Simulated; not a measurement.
# Cr2O2Br2, HSE06: a self-consistent calculation at fixed positions

Program: an electronic-structure code (development build), plane waves with its own PAW datasets. The cell is strained, with displaced atoms. It was generated, and needn't be a real material.

## Input

Lengths are in Å, energies in eV and positions fractional. Keys for the starting density, mixing and convergence are left out.

```yaml
crystal:
  lattice:
    - [3.972033, 0.008516, 0.062408]
    - [0.007125, 3.337291, 0.018402]
    - [0.135059, 0.0476, 8.574696]
  atoms:
    - { symbol: Cr, position: [0.240811, 0.241227, 0.103942], spin: 3.0 }
    - { symbol: Cr, position: [0.748004, 0.74051, 0.881604], spin: 3.0 }
    - { symbol: O, position: [0.249744, 0.73779, 0.967583] }
    - { symbol: O, position: [0.7512, 0.248685, 0.040711] }
    - { symbol: Br, position: [0.238161, 0.753301, 0.32292] }
    - { symbol: Br, position: [0.751659, 0.281762, 0.671372] }
kpoints:
  mp_grid: { grid: [3, 3, 1], shift: [0, 0, 0] }
magnetization:
  spin_polarized: true
scf:
  occupations: { method: fermi_dirac, width: 0.0225 }
hamiltonian:
  pseudopotentials: { kind: paw }
  xc: hse06
basis:
  ecutwfc: 420
```

## Result

The hybrid ran on the mesh above. Its free energy and density were then corrected to a 5×5×2 mesh, by adding the change that a PBE run showed between the two meshes.

- Free energy: -13462.4583 eV per cell, -2243.7430 eV per atom (its zero depends on the PAW datasets)
- Valence electrons: 54
- k-points at the start of the run: 5
- Spin: collinear
- Total spin moment of the cell: about 6.0 μB

Electrons near each atom are the smooth valence density's integral over a sphere (radii in Å: Cr 1.40, O 0.95, Br 1.40). The spheres may overlap, only waves up to 11 Å⁻¹ are summed, and the values aren't ionic charges. The spin moments are the program's own, from other spheres that don't overlap.

| Atom | Electrons | Spin moment, μB |
|---|---|---|
| Cr 1 | 13.42 | 2.54 |
| Cr 2 | 13.22 | 2.63 |
| O 3 | 5.72 | -0.04 |
| O 4 | 5.69 | -0.05 |
| Br 5 | 6.16 | -0.04 |
| Br 6 | 6.18 | -0.03 |

Long-wave Fourier components of the smooth valence density, as its integral over the cell times exp(-iG·r), in electrons:

| h k l | d, Å | Re | Im |
|---|---|---|---|
| 0 0 1 | 8.571 | 25.6 | 0.46 |
| 0 0 2 | 4.286 | 7.86 | -0.31 |
| 1 0 0 | 3.970 | 0.88 | 0.03 |
| 1 0 1 | 3.647 | -17.4 | -1.43 |
| 1 0 -1 | 3.560 | 17.6 | -0.07 |
| 0 1 0 | 3.337 | -1.00 | 0.06 |
| 0 1 1 | 3.121 | -8.80 | -1.85 |
| 0 1 -1 | 3.098 | 8.69 | 0.94 |
| 1 0 2 | 2.959 | -9.55 | -2.21 |
| 1 0 -2 | 2.868 | 9.61 | -1.18 |
| 0 0 3 | 2.857 | 3.00 | -1.48 |
| 0 1 2 | 2.647 | -23.7 | -2.18 |
| 0 1 -2 | 2.619 | 23.5 | -0.75 |
| 1 1 0 | 2.560 | -4.55 | -1.56 |

This state isn't known to be the ground state. A hybrid can settle in a wrong state on a partly filled d or f shell, so these values are doubtful.
